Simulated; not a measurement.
# YSi2Pt2BaTe, PBE: a self-consistent calculation at fixed positions

Program: an electronic-structure code (development build), plane waves with its own PAW datasets. The cell is a stack of two films. It was generated, and needn't be a real material.

## Input

Lengths are in Å, energies in eV and positions fractional. Keys for the starting density, mixing and convergence are left out.

```yaml
crystal:
  lattice:
    - [5.40381, -0.017479, 0.036853]
    - [2.005454, 4.209515, 0.006499]
    - [0.056352, -0.014533, 8.345259]
  atoms:
    - { symbol: "Y", position: [0.336397, 0.335411, 0.146006] }
    - { symbol: Si, position: [0.707715, 0.644819, 0.332882] }
    - { symbol: Si, position: [0.269987, 0.87051, 0.444821] }
    - { symbol: Pt, position: [0.927457, 0.042977, 0.276593] }
    - { symbol: Pt, position: [0.763844, 0.610118, 0.021316] }
    - { symbol: Ba, position: [0.765298, 0.902419, 0.635227] }
    - { symbol: Te, position: [0.436056, 0.558747, 0.875387] }
kpoints:
  mp_grid: { grid: [4, 4, 2], shift: [0.0, 0.5, 0.5] }
magnetization:
  spin_polarized: false
scf:
  occupations: { method: fermi_dirac }
  lower_state_search: "off"
hamiltonian:
  pseudopotentials: { kind: paw }
  xc: pbe
basis:
  ecutwfc: 420
```

## Result

- Free energy: -43098.2222 eV per cell, -6156.8889 eV per atom (its zero depends on the PAW datasets)
- Energy extrapolated to zero smearing: -43098.1646 eV per cell
- Valence electrons: 81
- k-points at the start of the run: 16
- Spin: not polarised

Electrons near each atom are the smooth valence density's integral over a sphere (radii in Å: Y 1.40, Si 1.40, Pt 1.40, Ba 1.40, Te 1.40). The spheres may overlap, only waves up to 11 Å⁻¹ are summed, and the values aren't ionic charges.

| Atom | Electrons |
|---|---|
| Y 1 | 8.89 |
| Si 2 | 3.41 |
| Si 3 | 3.59 |
| Pt 4 | 17.10 |
| Pt 5 | 17.17 |
| Ba 6 | 7.43 |
| Te 7 | 14.56 |

Long-wave Fourier components of the smooth valence density, as its integral over the cell times exp(-iG·r), in electrons:

| h k l | d, Å | Re | Im |
|---|---|---|---|
| 0 0 1 | 8.345 | 19.8 | -13.9 |
| 1 0 0 | 4.886 | -1.75 | 15.6 |
| 1 0 1 | 4.242 | -7.52 | -13.4 |
| 0 1 0 | 4.216 | -7.35 | 9.74 |
| 1 1 0 | 4.200 | 9.86 | 0.88 |
| 1 0 -1 | 4.191 | -13.9 | 19.2 |
| 0 0 2 | 4.172 | -1.49 | 3.73 |
| 0 1 -1 | 3.768 | -14.7 | 16.5 |
| 1 1 1 | 3.765 | -3.44 | -8.76 |
| 0 1 1 | 3.758 | -34.7 | -7.74 |
| 1 1 -1 | 3.739 | -4.60 | -4.21 |
| 1 0 2 | 3.195 | -3.98 | 1.62 |
| 1 0 -2 | 3.151 | -11.9 | 9.39 |
| 1 1 2 | 2.973 | -10.1 | 7.66 |

This state isn't known to be the ground state.
